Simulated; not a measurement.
# Y4F4S4, PBE: a self-consistent calculation at fixed positions

Program: an electronic-structure code (development build), plane waves with its own PAW datasets. The cell is strained, with displaced atoms. It was generated, and needn't be a real material.

## Input

Lengths are in Å, energies in eV and positions fractional. Keys for the starting density, mixing and convergence are left out.

```yaml
crystal:
  lattice:
    - [3.869051, 0.064112, 0.092794]
    - [-1.879003, 3.541565, -0.109249]
    - [0.381821, -0.298626, 16.283254]
  atoms:
    - { symbol: "Y", position: [0.317701, 0.685281, 0.255985] }
    - { symbol: "Y", position: [0.656574, 0.360076, 0.748717] }
    - { symbol: F, position: [0.335262, 0.680116, 0.753201] }
    - { symbol: F, position: [0.670525, 0.346535, 0.253791] }
    - { symbol: S, position: [0.345407, 0.685798, 0.083582] }
    - { symbol: S, position: [0.653417, 0.329336, 0.586186] }
    - { symbol: S, position: [0.331043, 0.635695, 0.417659] }
    - { symbol: S, position: [0.615762, 0.327117, 0.921109] }
    - { symbol: F, position: [0.997571, 0.006136, 0.249381] }
    - { symbol: F, position: [0.974402, 0.985079, 0.752444] }
    - { symbol: "Y", position: [0.006736, 0.978014, 0.004813] }
    - { symbol: "Y", position: [0.00472, 0.998987, 0.499465] }
kpoints:
  mp_grid: { grid: [5, 5, 2], shift: [0.0, 0.0, 0.0] }
magnetization:
  spin_polarized: false
scf:
  occupations: { method: fermi_dirac }
  lower_state_search: "off"
hamiltonian:
  pseudopotentials: { kind: paw }
  xc: pbe
basis:
  ecutwfc: 420
```

## Result

- Free energy: -22259.9337 eV per cell, -1854.9945 eV per atom (its zero depends on the PAW datasets)
- Energy extrapolated to zero smearing: -22259.9336 eV per cell
- Valence electrons: 96
- k-points at the start of the run: 26
- Spin: not polarised

Electrons near each atom are the smooth valence density's integral over a sphere (radii in Å: Y 1.40, F 0.96, S 1.32). The spheres may overlap, only waves up to 11 Å⁻¹ are summed, and the values aren't ionic charges.

| Atom | Electrons |
|---|---|
| Y 1 | 8.87 |
| Y 2 | 8.88 |
| F 3 | 6.77 |
| F 4 | 6.76 |
| S 5 | 5.52 |
| S 6 | 5.50 |
| S 7 | 5.52 |
| S 8 | 5.49 |
| F 9 | 6.77 |
| F 10 | 6.77 |
| Y 11 | 9.00 |
| Y 12 | 8.92 |

Long-wave Fourier components of the smooth valence density, as its integral over the cell times exp(-iG·r), in electrons:

| h k l | d, Å | Re | Im |
|---|---|---|---|
| 0 0 1 | 16.261 | -0.22 | -0.36 |
| 0 0 2 | 8.131 | -16.0 | 0.50 |
| 0 0 3 | 5.420 | 1.32 | -0.89 |
| 0 0 4 | 4.065 | 44.4 | -2.51 |
| 0 1 0 | 3.570 | 4.95 | 2.35 |
| 0 1 -1 | 3.515 | -4.20 | 1.93 |
| 0 1 1 | 3.461 | 6.04 | 0.62 |
| 1 0 0 | 3.447 | 4.13 | -0.49 |
| 1 0 1 | 3.389 | -6.72 | -2.08 |
| 1 0 -1 | 3.355 | 5.53 | 1.32 |
| 1 -1 0 | 3.352 | 6.66 | -2.51 |
| 1 -1 1 | 3.322 | 5.68 | 0.38 |
| 0 1 -2 | 3.315 | 8.63 | 0.19 |
| 0 0 5 | 3.252 | -0.66 | -0.82 |

This state isn't known to be the ground state.
